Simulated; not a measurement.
# MnNb, r2SCAN: a self-consistent calculation at fixed positions

Program: an electronic-structure code (development build), plane waves with its own PAW datasets. The cell is a known structure type with other elements put in, then strained and with its atoms displaced. It was generated, and needn't be a real material.

## Input

Lengths are in Å, energies in eV and positions fractional. Keys for the starting density, mixing and convergence are left out.

```yaml
crystal:
  lattice:
    - [2.981363, -0.056308, -0.012672]
    - [-0.056308, 2.896993, -0.050516]
    - [-0.012672, -0.050516, 3.166525]
  atoms:
    - { symbol: Mn, position: [0.986078, 0.010344, 0.979436] }
    - { symbol: Nb, position: [0.495372, 0.47296, 0.49978] }
kpoints:
  mp_grid: { grid: [6, 6, 6], shift: [0.5, 0.5, 0.5] }
magnetization:
  spin_polarized: false
scf:
  occupations: { method: fermi_dirac, width: 0.0772 }
  lower_state_search: "off"
hamiltonian:
  pseudopotentials: { kind: paw }
  xc: r2scan
basis:
  ecutwfc: 500
```

## Result

- Free energy: -8467.3581 eV per cell, -4233.6790 eV per atom (its zero depends on the PAW datasets)
- Energy extrapolated to zero smearing: -8467.3495 eV per cell
- Valence electrons: 28
- k-points at the start of the run: 108
- Spin: not polarised

Electrons near each atom are the smooth valence density's integral over a sphere (radii in Å: Mn 1.40, Nb 1.40). The spheres may overlap, only waves up to 11 Å⁻¹ are summed, and the values aren't ionic charges.

| Atom | Electrons |
|---|---|
| Mn 1 | 15.13 |
| Nb 2 | 11.70 |

Long-wave Fourier components of the smooth valence density, as its integral over the cell times exp(-iG·r), in electrons:

| h k l | d, Å | Re | Im |
|---|---|---|---|
| 0 0 1 | 3.165 | 3.53 | 1.40 |
| 1 0 0 | 2.980 | 3.63 | 0.72 |
| 0 1 0 | 2.894 | 3.76 | -1.79 |
| 1 0 -1 | 2.180 | 12.4 | -0.22 |
| 0 1 -1 | 2.173 | 12.1 | -0.85 |
| 1 0 1 | 2.160 | 12.1 | 1.86 |
| 1 -1 0 | 2.117 | 11.8 | 0.63 |
| 0 1 1 | 2.101 | 11.8 | 1.19 |
| 1 1 0 | 2.037 | 11.3 | 0.92 |
| 1 -1 1 | 1.775 | 3.38 | 2.19 |
| 1 -1 -1 | 1.745 | 3.62 | 0.53 |
| 1 1 -1 | 1.737 | 3.60 | -1.20 |
| 1 1 1 | 1.690 | 3.52 | 0.41 |
| 0 0 2 | 1.583 | 7.49 | 1.42 |

This state isn't known to be the ground state.
